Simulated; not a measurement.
# NaWO3, HSE06: a self-consistent calculation at fixed positions

Program: an electronic-structure code (development build), plane waves with its own PAW datasets. The cell is strained, with displaced atoms. It was generated, and needn't be a real material.

## Input

Lengths are in Å, energies in eV and positions fractional. Keys for the starting density, mixing and convergence are left out.

```yaml
crystal:
  lattice:
    - [4.111563, -0.118142, 0.15205]
    - [-0.118142, 3.688625, 0.068199]
    - [0.15205, 0.068199, 3.907884]
  atoms:
    - { symbol: Na, position: [0.03728, 0.975974, 0.924989] }
    - { symbol: W, position: [0.516024, 0.503084, 0.473321] }
    - { symbol: O, position: [0.463982, 0.479055, 0.965918] }
    - { symbol: O, position: [0.031085, 0.490379, 0.494967] }
    - { symbol: O, position: [0.455906, 0.031913, 0.467866] }
kpoints:
  mp_grid: { grid: [3, 4, 3], shift: [0, 0, 0] }
magnetization:
  spin_polarized: false
scf:
  occupations: { method: cold, width: 0.0118 }
hamiltonian:
  pseudopotentials: { kind: paw }
  xc: hse06
basis:
  ecutwfc: 420
```

## Result

The hybrid ran on the mesh above. Its free energy and density were then corrected to a 5×5×5 mesh, by adding the change that a PBE run showed between the two meshes.

- Free energy: -13575.1328 eV per cell, -2715.0266 eV per atom (its zero depends on the PAW datasets)
- Valence electrons: 41
- k-points at the start of the run: 19
- Spin: not polarised

Electrons near each atom are the smooth valence density's integral over a sphere (radii in Å: Na 1.40, W 1.40, O 0.95). The spheres may overlap, only waves up to 11 Å⁻¹ are summed, and the values aren't ionic charges.

| Atom | Electrons |
|---|---|
| Na 1 | 8.30 |
| W 2 | 13.39 |
| O 3 | 5.81 |
| O 4 | 5.74 |
| O 5 | 5.98 |

Long-wave Fourier components of the smooth valence density, as its integral over the cell times exp(-iG·r), in electrons:

| h k l | d, Å | Re | Im |
|---|---|---|---|
| 1 0 0 | 4.096 | -7.02 | -4.42 |
| 0 0 1 | 3.897 | -7.53 | 1.74 |
| 0 1 0 | 3.682 | -6.67 | -0.73 |
| 1 0 1 | 2.940 | 8.88 | 2.89 |
| 1 -1 0 | 2.828 | 8.88 | -3.51 |
| 0 1 1 | 2.731 | 7.49 | 3.64 |
| 1 0 -1 | 2.720 | 6.80 | -4.61 |
| 1 1 0 | 2.656 | 8.03 | 0.44 |
| 0 1 -1 | 2.625 | 8.10 | -1.00 |
| 1 -1 1 | 2.315 | 10.6 | 2.66 |
| 1 1 1 | 2.280 | 10.4 | 4.49 |
| 1 -1 -1 | 2.264 | 9.38 | -3.64 |
| 1 1 -1 | 2.119 | 10.3 | -2.26 |
| 2 0 0 | 2.048 | 17.3 | -1.45 |

This state isn't known to be the ground state.
